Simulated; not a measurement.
# ZnPtC6N6, r2SCAN: a self-consistent calculation at fixed positions

Program: an electronic-structure code (development build), plane waves with its own PAW datasets. The cell is strained, with displaced atoms. It was generated, and needn't be a real material.

## Input

Lengths are in Å, energies in eV and positions fractional. Keys for the starting density, mixing and convergence are left out.

```yaml
crystal:
  lattice:
    - [0.02193265, 5.19055484, 5.11876245]
    - [5.13819098, 0.01347589, 5.12721921]
    - [5.13438723, 5.19520785, 0.01727963]
  atoms:
    - { symbol: Zn, position: [0.49799372, 0.51011445, 0.50513406] }
    - { symbol: Pt, position: [0.98235334, 0.00441237, 0.01142923] }
    - { symbol: C, position: [0.18837884, 0.19739007, 0.80467908] }
    - { symbol: C, position: [0.79399975, 0.81637901, 0.18943846] }
    - { symbol: C, position: [0.80362311, 0.19452728, 0.18182235] }
    - { symbol: C, position: [0.20777946, 0.79744407, 0.80876225] }
    - { symbol: C, position: [0.20506724, 0.8009892, 0.19496531] }
    - { symbol: C, position: [0.81053664, 0.19312609, 0.81022111] }
    - { symbol: "N", position: [0.30007643, 0.29105545, 0.72033939] }
    - { symbol: "N", position: [0.70608341, 0.71188788, 0.28590818] }
    - { symbol: "N", position: [0.70749606, 0.29532414, 0.28430739] }
    - { symbol: "N", position: [0.28681941, 0.70653678, 0.70689135] }
    - { symbol: "N", position: [0.30623917, 0.70532442, 0.29670433] }
    - { symbol: "N", position: [0.70162905, 0.30774699, 0.71254464] }
kpoints:
  mp_grid: { grid: [3, 3, 3], shift: [0.0, 0.5, 0.0] }
magnetization:
  spin_polarized: false
scf:
  occupations: { method: fermi_dirac }
  lower_state_search: "off"
hamiltonian:
  pseudopotentials: { kind: paw }
  xc: r2scan
total_charge: 1
basis:
  ecutwfc: 500
```

## Result

- Free energy: -19667.7351 eV per cell, -1404.8382 eV per atom (its zero depends on the PAW datasets)
- Energy extrapolated to zero smearing: -19667.6285 eV per cell
- Valence electrons: 83
- k-points at the start of the run: 14
- Spin: not polarised

Electrons near each atom are the smooth valence density's integral over a sphere (radii in Å: Zn 1.40, Pt 1.40, C 1.06, N 1.02). The spheres may overlap, only waves up to 11 Å⁻¹ are summed, and the values aren't ionic charges.

| Atom | Electrons |
|---|---|
| Zn 1 | 11.40 |
| Pt 2 | 17.96 |
| C 3 | 5.04 |
| C 4 | 5.49 |
| C 5 | 5.33 |
| C 6 | 5.30 |
| C 7 | 5.02 |
| C 8 | 5.06 |
| N 9 | 5.56 |
| N 10 | 5.79 |
| N 11 | 5.60 |
| N 12 | 5.76 |
| N 13 | 5.59 |
| N 14 | 5.52 |

Long-wave Fourier components of the smooth valence density, as its integral over the cell times exp(-iG·r), in electrons:

| h k l | d, Å | Re | Im |
|---|---|---|---|
| 1 1 1 | 5.957 | 4.40 | 1.34 |
| 0 1 0 | 5.937 | 4.14 | 0.40 |
| 0 0 1 | 5.931 | 5.83 | -0.65 |
| 1 0 0 | 5.923 | 3.37 | 1.59 |
| 1 0 1 | 5.186 | 43.1 | 1.57 |
| 0 1 1 | 5.125 | 42.6 | -3.88 |
| 1 1 0 | 5.114 | 42.7 | 0.15 |
| 1 1 2 | 3.652 | 13.6 | -1.62 |
| 2 1 1 | 3.645 | 13.7 | 2.47 |
| 1 -1 0 | 3.639 | 13.2 | 3.14 |
| 0 1 -1 | 3.638 | 13.3 | 0.08 |
| 1 2 1 | 3.629 | 13.4 | -2.70 |
| 1 0 -1 | 3.611 | 12.5 | 2.72 |
| 2 1 2 | 3.126 | 2.95 | 1.49 |

This state isn't known to be the ground state.
